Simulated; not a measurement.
# B4Ta2, r2SCAN: a self-consistent calculation at fixed positions

Program: an electronic-structure code (development build), plane waves with its own PAW datasets. The cell is strained, with displaced atoms. It was generated, and needn't be a real material.

## Input

Lengths are in Å, energies in eV and positions fractional. Keys for the starting density, mixing and convergence are left out.

```yaml
crystal:
  lattice:
    - [4.744334, 2.729353, -0.117415]
    - [-1.558078, 2.68888, -0.013812]
    - [-0.055746, -0.049348, 3.290418]
  atoms:
    - { symbol: B, position: [0.158312, 0.522655, 0.473382] }
    - { symbol: B, position: [0.6941, 0.011448, 0.491667] }
    - { symbol: B, position: [0.326972, 0.021203, 0.481709] }
    - { symbol: B, position: [0.831575, 0.509571, 0.49137] }
    - { symbol: Ta, position: [0.014494, 0.02898, 0.99093] }
    - { symbol: Ta, position: [0.506939, 0.490182, 0.989702] }
kpoints:
  mp_grid: { grid: [4, 6, 6], shift: [0.5, 0.0, 0.5] }
magnetization:
  spin_polarized: false
scf:
  occupations: { method: fermi_dirac, width: 0.0355 }
  lower_state_search: "off"
hamiltonian:
  pseudopotentials: { kind: paw }
  xc: r2scan
basis:
  ecutwfc: 500
```

## Result

- Free energy: -20518.5464 eV per cell, -3419.7577 eV per atom (its zero depends on the PAW datasets)
- Energy extrapolated to zero smearing: -20518.5428 eV per cell
- Valence electrons: 38
- k-points at the start of the run: 72
- Spin: not polarised

Electrons near each atom are the smooth valence density's integral over a sphere (radii in Å: B 1.15, Ta 1.40). The spheres may overlap, only waves up to 11 Å⁻¹ are summed, and the values aren't ionic charges.

| Atom | Electrons |
|---|---|
| B 1 | 3.44 |
| B 2 | 3.40 |
| B 3 | 3.32 |
| B 4 | 3.52 |
| Ta 5 | 11.66 |
| Ta 6 | 11.51 |

Long-wave Fourier components of the smooth valence density, as the integral over the cell of the density times exp(-iG·r), in electrons:

| h k l | d, Å | Re | Im |
|---|---|---|---|
| 1 0 0 | 5.469 | 0.51 | -0.29 |
| 0 0 1 | 3.288 | 8.31 | 0.26 |
| 0 1 0 | 3.108 | -0.09 | -1.71 |
| 1 0 -1 | 2.874 | -0.14 | -0.34 |
| 1 0 1 | 2.765 | -0.48 | -0.55 |
| 2 0 0 | 2.735 | 8.78 | -1.44 |
| 1 -1 0 | 2.706 | 9.25 | -0.31 |
| 1 1 0 | 2.698 | 9.08 | -1.20 |
| 0 1 -1 | 2.269 | -0.09 | -1.09 |
| 0 1 1 | 2.248 | 0.05 | -1.04 |
| 2 0 -1 | 2.149 | 9.46 | -1.78 |
| 1 1 -1 | 2.116 | 8.62 | -1.68 |
| 1 -1 -1 | 2.103 | 8.70 | -0.52 |
| 1 -1 1 | 2.075 | 8.44 | 0.63 |

This state isn't known to be the ground state.
